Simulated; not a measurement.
# Ba2S6Ta2, Hartree-Fock: a self-consistent calculation at fixed positions

Program: an electronic-structure code (development build), plane waves with its own PAW datasets. The cell is strained, with displaced atoms. It was generated, and needn't be a real material.

## Input

Lengths are in Å, energies in eV and positions fractional. Keys for the starting density, mixing and convergence are left out.

```yaml
crystal:
  lattice:
    - [7.239863, 0.056182, -0.161294]
    - [-3.571276, 5.944727, 0.063438]
    - [-0.135331, -0.016673, 5.640106]
  atoms:
    - { symbol: Ba, position: [0.325258, 0.665338, 0.771472] }
    - { symbol: Ba, position: [0.67585, 0.337162, 0.274402] }
    - { symbol: S, position: [0.177734, 0.344683, 0.263632] }
    - { symbol: S, position: [0.832061, 0.162001, 0.754828] }
    - { symbol: S, position: [0.659147, 0.837702, 0.269977] }
    - { symbol: S, position: [0.814779, 0.645119, 0.738177] }
    - { symbol: S, position: [0.168994, 0.842344, 0.24286] }
    - { symbol: S, position: [0.359044, 0.203051, 0.766037] }
    - { symbol: Ta, position: [0.010925, 0.001683, 0.988082] }
    - { symbol: Ta, position: [0.987599, 0.983438, 0.514252] }
kpoints:
  mp_grid: { grid: [2, 2, 2], shift: [0, 0, 0] }
magnetization:
  spin_polarized: false
scf:
  occupations: { method: fermi_dirac }
hamiltonian:
  pseudopotentials: { kind: paw }
  xc: hf
basis:
  ecutwfc: 420
```

## Result

The hybrid ran on the mesh above. Its free energy and density were then corrected to a 3×3×3 mesh, by adding the change that a PBE run showed between the two meshes.

- Free energy: -36720.0822 eV per cell, -3672.0082 eV per atom (its zero depends on the PAW datasets)
- Valence electrons: 82
- k-points at the start of the run: 8
- Spin: not polarised

Electrons near each atom are the smooth valence density's integral over a sphere (radii in Å: Ba 1.40, S 1.32, Ta 1.40). The spheres may overlap, only waves up to 11 Å⁻¹ are summed, and the values aren't ionic charges.

| Atom | Electrons |
|---|---|
| Ba 1 | 7.23 |
| Ba 2 | 7.24 |
| S 3 | 5.50 |
| S 4 | 5.56 |
| S 5 | 5.50 |
| S 6 | 5.56 |
| S 7 | 5.58 |
| S 8 | 5.46 |
| Ta 9 | 11.05 |
| Ta 10 | 11.07 |

Long-wave Fourier components of the smooth valence density, as its integral over the cell times exp(-iG·r), in electrons:

| h k l | d, Å | Re | Im |
|---|---|---|---|
| 1 0 0 | 6.231 | 17.9 | 0.50 |
| 1 -1 0 | 6.145 | 18.7 | -0.58 |
| 0 1 0 | 5.972 | 17.2 | 0.16 |
| 0 0 1 | 5.636 | -0.65 | 1.67 |
| 1 0 -1 | 4.271 | -1.58 | -4.43 |
| 1 -1 -1 | 4.231 | 1.54 | -1.69 |
| 0 1 -1 | 4.110 | 1.98 | -0.80 |
| 1 0 1 | 4.094 | 1.35 | -2.45 |
| 0 1 1 | 4.088 | -0.94 | -0.03 |
| 1 -1 1 | 4.080 | -2.28 | 1.88 |
| 2 -1 0 | 3.617 | 17.2 | -0.61 |
| 1 1 0 | 3.511 | 17.0 | 1.49 |
| 1 -2 0 | 3.465 | 16.5 | 0.16 |
| 2 0 0 | 3.115 | 0.56 | 0.26 |

This state isn't known to be the ground state.
